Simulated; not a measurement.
# Rh2C2O6, r2SCAN: a self-consistent calculation at fixed positions

Program: an electronic-structure code (development build), plane waves with its own PAW datasets. The cell is disordered. It was generated, and needn't be a real material.

## Input

Lengths are in Å, energies in eV and positions fractional. Keys for the starting density, mixing and convergence are left out.

```yaml
crystal:
  lattice:
    - [5.523039, 0.817439, 0.148928]
    - [-0.106616, 3.736963, 0.073236]
    - [-0.432926, -0.426669, 4.640394]
  atoms:
    - { symbol: Rh, position: [0.296581, 0.138261, 0.607289] }
    - { symbol: Rh, position: [0.793879, 0.192043, 0.652115] }
    - { symbol: C, position: [0.990432, 0.22967, 0.211004] }
    - { symbol: C, position: [0.044963, 0.724997, 0.349687] }
    - { symbol: O, position: [0.536024, 0.677526, 0.846376] }
    - { symbol: O, position: [0.836776, 0.640561, 0.024924] }
    - { symbol: O, position: [0.645459, 0.662334, 0.329736] }
    - { symbol: O, position: [0.259744, 0.914452, 0.087286] }
    - { symbol: O, position: [0.45769, 0.289309, 0.185676] }
    - { symbol: O, position: [0.046058, 0.658631, 0.748033] }
kpoints:
  mp_grid: { grid: [3, 5, 4], shift: [0.5, 0.0, 0.0] }
magnetization:
  spin_polarized: false
scf:
  occupations: { method: fermi_dirac }
  lower_state_search: "off"
hamiltonian:
  pseudopotentials: { kind: paw }
  xc: r2scan
basis:
  ecutwfc: 500
```

## Result

- Free energy: -16710.8866 eV per cell, -1671.0887 eV per atom (its zero depends on the PAW datasets)
- Energy extrapolated to zero smearing: -16710.7411 eV per cell
- Valence electrons: 78
- k-points at the start of the run: 31
- Spin: not polarised

Electrons near each atom are the smooth valence density's integral over a sphere (radii in Å: Rh 1.40, C 1.06, O 0.95). The spheres may overlap, only waves up to 11 Å⁻¹ are summed, and the values aren't ionic charges.

| Atom | Electrons |
|---|---|
| Rh 1 | 15.80 |
| Rh 2 | 15.82 |
| C 3 | 3.27 |
| C 4 | 3.28 |
| O 5 | 5.35 |
| O 6 | 5.41 |
| O 7 | 5.34 |
| O 8 | 5.36 |
| O 9 | 5.29 |
| O 10 | 5.46 |

Long-wave Fourier components of the smooth valence density, as its integral over the cell times exp(-iG·r), in electrons:

| h k l | d, Å | Re | Im |
|---|---|---|---|
| 1 0 0 | 5.532 | -0.11 | 1.08 |
| 0 0 1 | 4.657 | -7.65 | 10.9 |
| 0 1 0 | 3.706 | 4.93 | -6.94 |
| 1 0 -1 | 3.694 | 0.89 | -2.40 |
| 1 0 1 | 3.445 | -2.80 | 4.35 |
| 1 1 0 | 3.255 | -2.55 | -7.81 |
| 0 1 -1 | 2.989 | -14.1 | 9.33 |
| 1 -1 0 | 2.929 | 1.26 | -12.2 |
| 0 1 1 | 2.818 | -0.25 | 18.1 |
| 1 1 -1 | 2.795 | 0.97 | -3.82 |
| 2 0 0 | 2.766 | -9.44 | 8.00 |
| 1 1 1 | 2.557 | -0.41 | 1.08 |
| 1 -1 1 | 2.491 | -3.43 | -8.96 |
| 1 -1 -1 | 2.468 | 4.33 | 5.42 |

This state isn't known to be the ground state.
